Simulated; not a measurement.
# Rb2F2O4N2, a composed functional: a self-consistent calculation at fixed positions

Program: an electronic-structure code (development build), plane waves with its own PAW datasets. The cell is a known structure type with other elements put in, at an estimated volume. It was generated, and needn't be a real material.

## Input

Lengths are in Å, energies in eV and positions fractional. Keys for the starting density, mixing and convergence are left out.

```yaml
crystal:
  lattice:
    - [6.933205, 0.0, 0.0]
    - [0.0, 5.671656, 0.0]
    - [-1.378888, 0.0, 4.471047]
  atoms:
    - { symbol: Rb, position: [0.2854, 0.25, 0.1543] }
    - { symbol: Rb, position: [0.7146, 0.75, 0.8457] }
    - { symbol: F, position: [0.877, 0.25, 0.766] }
    - { symbol: F, position: [0.123, 0.75, 0.234] }
    - { symbol: O, position: [0.6976, 0.0422, 0.3319] }
    - { symbol: O, position: [0.3024, 0.5422, 0.6681] }
    - { symbol: O, position: [0.3024, 0.9578, 0.6681] }
    - { symbol: O, position: [0.6976, 0.4578, 0.3319] }
    - { symbol: "N", position: [0.8305, 0.25, 0.4221] }
    - { symbol: "N", position: [0.1695, 0.75, 0.5779] }
kpoints:
  mp_grid: { grid: [3, 3, 4], shift: [0.0, 0.5, 0.5] }
magnetization:
  spin_polarized: false
scf:
  occupations: { method: methfessel_paxton, width: 0.2854 }
  lower_state_search: "off"
hamiltonian:
  pseudopotentials: { kind: paw }
  xc: { exchange: { pbe: 0.41, b88: 0.59 }, correlation: pbesol }
basis:
  ecutwfc: 420
```

## Result

- Free energy: -11223.3896 eV per cell, -1122.3390 eV per atom (its zero depends on the PAW datasets)
- Energy extrapolated to zero smearing: -11223.3609 eV per cell
- Valence electrons: 66
- k-points at the start of the run: 12
- Spin: not polarised

Electrons near each atom are the smooth valence density's integral over a sphere (radii in Å: Rb 1.40, F 0.96, O 0.95, N 1.02). The spheres may overlap, only waves up to 11 Å⁻¹ are summed, and the values aren't ionic charges.

| Atom | Electrons |
|---|---|
| Rb 1 | 7.47 |
| Rb 2 | 7.47 |
| F 3 | 6.66 |
| F 4 | 6.66 |
| O 5 | 5.55 |
| O 6 | 5.55 |
| O 7 | 5.55 |
| O 8 | 5.55 |
| N 9 | 4.94 |
| N 10 | 4.94 |

Long-wave Fourier components of the smooth valence density, as its integral over the cell times exp(-iG·r), in electrons:

| h k l | d, Å | Re | Im |
|---|---|---|---|
| 1 0 0 | 6.625 | 3.25 | 0.00 |
| 0 0 1 | 4.471 | -9.00 | 0.00 |
| 1 0 -1 | 4.348 | -2.75 | 0.00 |
| 1 1 0 | 4.309 | 8.75 | 0.00 |
| 1 -1 0 | 4.309 | -8.75 | 0.00 |
| 0 1 1 | 3.511 | -4.32 | 0.00 |
| 0 1 -1 | 3.511 | 4.32 | 0.00 |
| 1 1 -1 | 3.450 | -21.8 | 0.00 |
| 1 -1 -1 | 3.450 | 21.8 | 0.00 |
| 2 0 0 | 3.313 | -26.3 | 0.00 |
| 1 0 1 | 3.284 | 2.31 | 0.00 |
| 2 0 -1 | 3.141 | 20.1 | 0.00 |
| 2 1 0 | 2.861 | 16.0 | 0.00 |
| 2 -1 0 | 2.861 | -16.0 | 0.00 |

This state isn't known to be the ground state.
